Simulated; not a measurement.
# Ga4O6, PBE: a self-consistent calculation at fixed positions

Program: an electronic-structure code (development build), plane waves with its own PAW datasets. The cell is strained, with displaced atoms. It was generated, and needn't be a real material.

## Input

Lengths are in Å, energies in eV and positions fractional. Keys for the starting density, mixing and convergence are left out.

```yaml
crystal:
  lattice:
    - [2.402353, 4.270819, 0.028717]
    - [-2.44211, 4.293772, 0.011411]
    - [0.02883, -2.834005, 4.347528]
  atoms:
    - { symbol: Ga, position: [0.396926, 0.356587, 0.105373] }
    - { symbol: Ga, position: [0.098712, 0.176682, 0.443873] }
    - { symbol: Ga, position: [0.646408, 0.615825, 0.900835] }
    - { symbol: Ga, position: [0.834349, 0.894349, 0.555707] }
    - { symbol: O, position: [0.547597, 0.950053, 0.749519] }
    - { symbol: O, position: [0.161948, 0.601976, 0.733542] }
    - { symbol: O, position: [0.968012, 0.210469, 0.717179] }
    - { symbol: O, position: [0.464788, 0.065159, 0.269102] }
    - { symbol: O, position: [0.717232, 0.493077, 0.281688] }
    - { symbol: O, position: [0.001633, 0.809593, 0.269186] }
kpoints:
  mp_grid: { grid: [5, 5, 4], shift: [0.5, 0.5, 0.5] }
magnetization:
  spin_polarized: false
scf:
  occupations: { method: fermi_dirac }
  lower_state_search: "off"
hamiltonian:
  pseudopotentials: { kind: paw }
  xc: pbe
basis:
  ecutwfc: 420
```

## Result

- Free energy: -18534.5572 eV per cell, -1853.4557 eV per atom (its zero depends on the PAW datasets)
- Energy extrapolated to zero smearing: -18534.5572 eV per cell
- Valence electrons: 88
- k-points at the start of the run: 50
- Spin: not polarised

Electrons near each atom are the smooth valence density's integral over a sphere (radii in Å: Ga 1.40, O 0.95). The spheres may overlap, only waves up to 11 Å⁻¹ are summed, and the values aren't ionic charges.

| Atom | Electrons |
|---|---|
| Ga 1 | 13.24 |
| Ga 2 | 13.89 |
| Ga 3 | 12.55 |
| Ga 4 | 14.91 |
| O 5 | 5.81 |
| O 6 | 5.82 |
| O 7 | 6.01 |
| O 8 | 5.86 |
| O 9 | 5.93 |
| O 10 | 5.88 |

Long-wave Fourier components of the smooth valence density, as its integral over the cell times exp(-iG·r), in electrons:

| h k l | d, Å | Re | Im |
|---|---|---|---|
| 0 0 1 | 4.361 | -6.92 | -0.30 |
| 1 1 -1 | 4.058 | -3.59 | 1.64 |
| 0 1 0 | 4.026 | 2.23 | -1.80 |
| 1 0 0 | 4.011 | 1.11 | 6.81 |
| 1 1 0 | 3.598 | -7.57 | 1.27 |
| 0 1 -1 | 3.557 | -10.6 | 1.10 |
| 1 0 -1 | 3.516 | -16.4 | -5.26 |
| 1 0 1 | 2.594 | -27.1 | 1.87 |
| 1 1 -2 | 2.587 | -24.7 | 0.05 |
| 0 1 1 | 2.586 | -27.7 | 2.81 |
| 1 2 -1 | 2.470 | 18.2 | -1.25 |
| 2 1 -1 | 2.449 | 21.1 | -0.66 |
| 1 -1 0 | 2.422 | 22.4 | 1.01 |
| 1 1 1 | 2.242 | 5.64 | -0.56 |

This state isn't known to be the ground state.
